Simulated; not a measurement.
# Au8Mg8, PBE: a self-consistent calculation at fixed positions

Program: an electronic-structure code (development build), plane waves with its own PAW datasets. The cell is strained, with displaced atoms. It was generated, and needn't be a real material.

## Input

Lengths are in Å, energies in eV and positions fractional. Keys for the starting density, mixing and convergence are left out.

```yaml
crystal:
  lattice:
    - [6.556452, 0.177542, 0.054933]
    - [0.177542, 6.541902, -0.043803]
    - [0.054933, -0.043803, 6.588119]
  atoms:
    - { symbol: Au, position: [0.011543, 0.02559, 0.044792] }
    - { symbol: Au, position: [0.995201, 0.517677, 0.973093] }
    - { symbol: Au, position: [0.515303, 0.963922, 0.014503] }
    - { symbol: Au, position: [0.487873, 0.997889, 0.51314] }
    - { symbol: Au, position: [0.495859, 0.488111, 0.993674] }
    - { symbol: Au, position: [0.535692, 0.513517, 0.495531] }
    - { symbol: Au, position: [0.997536, 0.999282, 0.503317] }
    - { symbol: Au, position: [0.007168, 0.462227, 0.495407] }
    - { symbol: Mg, position: [0.213208, 0.245663, 0.255184] }
    - { symbol: Mg, position: [0.229468, 0.767066, 0.224835] }
    - { symbol: Mg, position: [0.770769, 0.243757, 0.260092] }
    - { symbol: Mg, position: [0.756519, 0.289914, 0.751406] }
    - { symbol: Mg, position: [0.761784, 0.764041, 0.259563] }
    - { symbol: Mg, position: [0.695285, 0.752071, 0.776137] }
    - { symbol: Mg, position: [0.229403, 0.258208, 0.738693] }
    - { symbol: Mg, position: [0.214424, 0.771017, 0.753185] }
kpoints:
  mp_grid: { grid: [3, 3, 3], shift: [0.5, 0.5, 0.0] }
magnetization:
  spin_polarized: false
scf:
  occupations: { method: fermi_dirac }
  lower_state_search: "off"
hamiltonian:
  pseudopotentials: { kind: paw }
  xc: pbe
basis:
  ecutwfc: 420
```

## Result

- Free energy: -120592.2004 eV per cell, -7537.0125 eV per atom (its zero depends on the PAW datasets)
- Energy extrapolated to zero smearing: -120592.1358 eV per cell
- Valence electrons: 232
- k-points at the start of the run: 14
- Spin: not polarised

Electrons near each atom are the smooth valence density's integral over a sphere (radii in Å: Au 1.40, Mg 1.40). The spheres may overlap, only waves up to 11 Å⁻¹ are summed, and the values aren't ionic charges.

| Atom | Electrons |
|---|---|
| Au 1 | 18.03 |
| Au 2 | 17.94 |
| Au 3 | 17.94 |
| Au 4 | 17.85 |
| Au 5 | 17.87 |
| Au 6 | 17.88 |
| Au 7 | 17.96 |
| Au 8 | 18.00 |
| Mg 9 | 9.32 |
| Mg 10 | 9.18 |
| Mg 11 | 9.24 |
| Mg 12 | 9.20 |
| Mg 13 | 9.15 |
| Mg 14 | 9.35 |
| Mg 15 | 9.15 |
| Mg 16 | 9.09 |

Long-wave Fourier components of the smooth valence density, as its integral over the cell times exp(-iG·r), in electrons:

| h k l | d, Å | Re | Im |
|---|---|---|---|
| 0 0 1 | 6.587 | 0.19 | -1.94 |
| 1 0 0 | 6.548 | 6.07 | 2.45 |
| 0 1 0 | 6.534 | 1.00 | -0.40 |
| 1 1 0 | 4.756 | -0.28 | -18.0 |
| 1 0 1 | 4.685 | -1.19 | -7.73 |
| 0 1 -1 | 4.672 | -0.22 | 17.2 |
| 0 1 1 | 4.607 | -2.19 | -2.45 |
| 1 0 -1 | 4.604 | -2.18 | 4.47 |
| 1 -1 0 | 4.505 | 1.59 | 5.67 |
| 1 1 1 | 3.861 | 2.71 | -0.02 |
| 1 1 -1 | 3.852 | -1.22 | 10.4 |
| 1 -1 1 | 3.756 | 1.71 | -4.00 |
| 1 -1 -1 | 3.682 | -3.66 | 7.09 |
| 0 0 2 | 3.293 | 39.9 | -3.24 |

This state isn't known to be the ground state.
